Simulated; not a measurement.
# Li2AgAl, a composed functional: a self-consistent calculation at fixed positions

Program: an electronic-structure code (development build), plane waves with its own PAW datasets. The cell matches entry 1509206 of the Crystallography Open Database, at 1.010 times its volume per atom.

## Input

Lengths are in Å, energies in eV and positions fractional. Keys for the starting density, mixing and convergence are left out.

```yaml
crystal:
  lattice:
    - [0.0, 3.185137, 3.185137]
    - [3.185137, 0.0, 3.185137]
    - [3.185137, 3.185137, 0.0]
  atoms:
    - { symbol: Li, position: [0.5, 0.5, 0.5] }
    - { symbol: Ag, position: [0.75, 0.75, 0.75] }
    - { symbol: Al, position: [0.0, 0.0, 0.0] }
    - { symbol: Li, position: [0.25, 0.25, 0.25] }
kpoints:
  mp_grid: { grid: [5, 5, 5], shift: [0.0, 0.0, 0.0] }
magnetization:
  spin_polarized: false
scf:
  occupations: { method: cold, width: 0.0108 }
  lower_state_search: "off"
hamiltonian:
  pseudopotentials: { kind: paw }
  xc:
    exchange: { pbe: { weight: 1.0, kappa: 1.039, mu: 0.242 } }
    correlation: pbe
basis:
  ecutwfc: 420
```

## Result

- Free energy: -8566.3684 eV per cell, -2141.5921 eV per atom (its zero depends on the PAW datasets)
- Energy extrapolated to zero smearing: -8566.3682 eV per cell
- Valence electrons: 28
- k-points at the start of the run: 10
- Spin: not polarised

Electrons near each atom are the smooth valence density's integral over a sphere (radii in Å: Li 1.40, Ag 1.40, Al 1.40). The spheres may overlap, only waves up to 11 Å⁻¹ are summed, and the values aren't ionic charges.

| Atom | Electrons |
|---|---|
| Li 1 | 2.76 |
| Ag 2 | 18.12 |
| Al 3 | 1.96 |
| Li 4 | 2.76 |

Long-wave Fourier components of the smooth valence density, as the integral over the cell of the density times exp(-iG·r), in electrons:

| h k l | d, Å | Re | Im |
|---|---|---|---|
| 0 1 0 | 3.678 | -1.12 | 12.2 |
| 1 0 0 | 3.678 | -1.12 | 12.2 |
| 1 1 1 | 3.678 | -1.12 | -12.2 |
| 0 0 1 | 3.678 | -1.12 | 12.2 |
| 0 1 1 | 3.185 | -12.5 | 0.00 |
| 1 0 1 | 3.185 | -12.5 | 0.00 |
| 1 1 0 | 3.185 | -12.5 | 0.00 |
| 1 1 2 | 2.252 | 12.7 | 0.00 |
| 1 2 1 | 2.252 | 12.7 | 0.00 |
| 1 -1 0 | 2.252 | 12.7 | 0.00 |
| 2 1 1 | 2.252 | 12.7 | 0.00 |
| 0 1 -1 | 2.252 | 12.7 | 0.00 |
| 1 0 -1 | 2.252 | 12.7 | 0.00 |
| 2 2 1 | 1.921 | -1.60 | 6.38 |

This state isn't known to be the ground state.
